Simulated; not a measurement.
# Se3ZrTi, PBE: a self-consistent calculation at fixed positions

Program: an electronic-structure code (development build), plane waves with its own PAW datasets. The system is an isolated atom, molecule or cluster in a periodic box.

## Input

Lengths are in Å, energies in eV and positions fractional. Keys for the starting density, mixing and convergence are left out.

```yaml
crystal:
  lattice:
    - [16.174493, 0.0, 0.0]
    - [0.0, 16.174493, 0.0]
    - [0.0, 0.0, 16.174493]
  atoms:
    - { symbol: Se, position: [0.5, 0.5, 0.5] }
    - { symbol: Zr, position: [0.409949631, 0.5, 0.379184882] }
    - { symbol: Ti, position: [0.409949631, 0.391673835, 0.562238091] }
    - { symbol: Se, position: [0.5, 0.608326165, 0.316946791] }
    - { symbol: Se, position: [0.319899262, 0.391673835, 0.441422973] }
kpoints:
  mp_grid: { grid: [1, 1, 1], shift: [0.0, 0.0, 0.0] }
magnetization:
  spin_polarized: false
scf:
  occupations: { method: fermi_dirac, width: 0.0312 }
  lower_state_search: "off"
hamiltonian:
  pseudopotentials: { kind: paw }
  xc: pbe
basis:
  ecutwfc: 420
```

## Result

- Free energy: -23088.8002 eV per cell, -4617.7600 eV per atom (its zero depends on the PAW datasets)
- Energy extrapolated to zero smearing: -23088.7767 eV per cell
- Valence electrons: 72
- k-points at the start of the run: 1
- Spin: not polarised

Electrons near each atom are the smooth valence density's integral over a sphere (radii in Å: Se 1.40, Zr 1.40, Ti 1.40). The spheres may overlap, only waves up to 11 Å⁻¹ are summed, and the values aren't ionic charges.

| Atom | Electrons |
|---|---|
| Se 1 | 15.07 |
| Zr 2 | 10.09 |
| Ti 3 | 10.66 |
| Se 4 | 14.91 |
| Se 5 | 15.10 |

Long-wave Fourier components of the smooth valence density, as its integral over the cell times exp(-iG·r), in electrons:

| h k l | d, Å | Re | Im |
|---|---|---|---|
| 0 0 1 | 16.174 | -56.2 | -23.8 |
| 0 1 0 | 16.174 | -60.9 | -7.06 |
| 1 0 0 | 16.174 | -57.9 | -26.6 |
| 0 1 1 | 11.437 | 56.2 | 31.5 |
| 0 1 -1 | 11.437 | 40.0 | -8.07 |
| 1 0 1 | 11.437 | 37.0 | 42.8 |
| 1 0 -1 | 11.437 | 50.7 | 3.42 |
| 1 1 0 | 11.437 | 37.0 | 21.7 |
| 1 -1 0 | 11.437 | 62.4 | 21.4 |
| 1 1 1 | 9.338 | -30.2 | -38.3 |
| 1 1 -1 | 9.338 | -23.1 | -9.28 |
| 1 -1 1 | 9.338 | -34.4 | -31.4 |
| 1 -1 -1 | 9.338 | -65.5 | 4.86 |
| 0 0 2 | 8.087 | 24.8 | 24.4 |

This state isn't known to be the ground state.
